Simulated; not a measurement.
# PdSnHf, a composed functional: a self-consistent calculation at fixed positions

Program: an electronic-structure code (development build), plane waves with its own PAW datasets. The cell is a known structure type with other elements put in, at an estimated volume. It was generated, and needn't be a real material.

## Input

Lengths are in Å, energies in eV and positions fractional. Keys for the starting density, mixing and convergence are left out.

```yaml
crystal:
  lattice:
    - [0.0, 3.18658, 3.18658]
    - [3.18658, 0.0, 3.18658]
    - [3.18658, 3.18658, 0.0]
  atoms:
    - { symbol: Pd, position: [0.5, 0.5, 0.5] }
    - { symbol: Sn, position: [0.0, 0.0, 0.0] }
    - { symbol: Hf, position: [0.25, 0.25, 0.25] }
kpoints:
  mp_grid: { grid: [5, 5, 5], shift: [0.0, 0.0, 0.0] }
magnetization:
  spin_polarized: false
scf:
  occupations: { method: fermi_dirac }
  lower_state_search: "off"
hamiltonian:
  pseudopotentials: { kind: paw }
  xc: { exchange: { rpbe: 0.82, rpw86: 0.18 }, correlation: lyp }
basis:
  ecutwfc: 420
```

## Result

- Free energy: -28753.2947 eV per cell, -9584.4316 eV per atom (its zero depends on the PAW datasets)
- Energy extrapolated to zero smearing: -28753.2660 eV per cell
- Valence electrons: 58
- k-points at the start of the run: 10
- Spin: not polarised

Electrons near each atom are the smooth valence density's integral over a sphere (radii in Å: Pd 1.40, Sn 1.40, Hf 1.40). The spheres may overlap, only waves up to 11 Å⁻¹ are summed, and the values aren't ionic charges.

| Atom | Electrons |
|---|---|
| Pd 1 | 17.38 |
| Sn 2 | 12.57 |
| Hf 3 | 24.16 |

Long-wave Fourier components of the smooth valence density, as its integral over the cell times exp(-iG·r), in electrons:

| h k l | d, Å | Re | Im |
|---|---|---|---|
| 0 0 1 | 3.679 | -3.81 | -19.5 |
| 0 1 0 | 3.679 | -3.81 | -19.5 |
| 1 0 0 | 3.679 | -3.81 | -19.5 |
| 1 1 1 | 3.679 | -3.81 | 19.5 |
| 0 1 1 | 3.187 | 2.76 | 0.00 |
| 1 0 1 | 3.187 | 2.76 | 0.00 |
| 1 1 0 | 3.187 | 2.76 | 0.00 |
| 1 2 1 | 2.253 | 28.6 | 0.00 |
| 2 1 1 | 2.253 | 28.6 | 0.00 |
| 0 1 -1 | 2.253 | 28.6 | 0.00 |
| 1 0 -1 | 2.253 | 28.6 | 0.00 |
| 1 1 2 | 2.253 | 28.6 | 0.00 |
| 1 -1 0 | 2.253 | 28.6 | 0.00 |
| 0 1 2 | 1.922 | -2.03 | 11.5 |

This state isn't known to be the ground state.
